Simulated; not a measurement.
# NCa3Bi, BLYP: a self-consistent calculation at fixed positions

Program: an electronic-structure code (development build), plane waves with its own PAW datasets. The cell is a crystal's, with a point defect. It was generated, and needn't be a real material.

## Input

Lengths are in Å, energies in eV and positions fractional. Keys for the starting density, mixing and convergence are left out.

```yaml
crystal:
  lattice:
    - [4.905422, 0.064314, 0.015372]
    - [0.064314, 4.944041, -0.006061]
    - [0.015372, -0.006061, 4.859587]
  atoms:
    - { symbol: "N", position: [0.496056, 0.487296, 0.497217] }
    - { symbol: Ca, position: [0.005608, 0.004725, 0.002159] }
    - { symbol: Ca, position: [0.005807, 0.496808, 0.494973] }
    - { symbol: Bi, position: [0.509561, 0.007467, 0.490664] }
    - { symbol: Ca, position: [0.506122, 0.49889, 0.010792] }
kpoints:
  mp_grid: { grid: [4, 4, 4], shift: [0.0, 0.5, 0.5] }
magnetization:
  spin_polarized: false
scf:
  occupations: { method: fermi_dirac }
  lower_state_search: "off"
hamiltonian:
  pseudopotentials: { kind: paw }
  xc: blyp
basis:
  ecutwfc: 420
```

## Result

- Free energy: -18280.3629 eV per cell, -3656.0726 eV per atom (its zero depends on the PAW datasets)
- Energy extrapolated to zero smearing: -18280.3513 eV per cell
- Valence electrons: 50
- k-points at the start of the run: 32
- Spin: not polarised

Electrons near each atom are the smooth valence density's integral over a sphere (radii in Å: N 1.02, Ca 1.40, Bi 1.40). The spheres may overlap, only waves up to 11 Å⁻¹ are summed, and the values aren't ionic charges.

| Atom | Electrons |
|---|---|
| N 1 | 4.76 |
| Ca 2 | 8.50 |
| Ca 3 | 8.58 |
| Bi 4 | 12.97 |
| Ca 5 | 8.60 |

Long-wave Fourier components of the smooth valence density, as its integral over the cell times exp(-iG·r), in electrons:

| h k l | d, Å | Re | Im |
|---|---|---|---|
| 0 1 0 | 4.943 | -0.81 | -1.32 |
| 1 0 0 | 4.904 | -8.36 | 0.33 |
| 0 0 1 | 4.859 | -8.32 | -1.63 |
| 1 1 0 | 3.528 | 0.89 | 0.90 |
| 0 1 -1 | 3.470 | 0.97 | 0.55 |
| 1 0 1 | 3.463 | 6.84 | 0.55 |
| 0 1 1 | 3.461 | 0.90 | 0.69 |
| 1 0 -1 | 3.441 | 6.72 | -0.93 |
| 1 -1 0 | 3.437 | 0.93 | -0.03 |
| 1 1 1 | 2.858 | 20.1 | -1.64 |
| 1 1 -1 | 2.851 | 20.0 | -1.85 |
| 1 -1 1 | 2.814 | 19.8 | -0.39 |
| 1 -1 -1 | 2.798 | 19.7 | -0.60 |
| 0 2 0 | 2.471 | 23.8 | -0.11 |

This state isn't known to be the ground state.
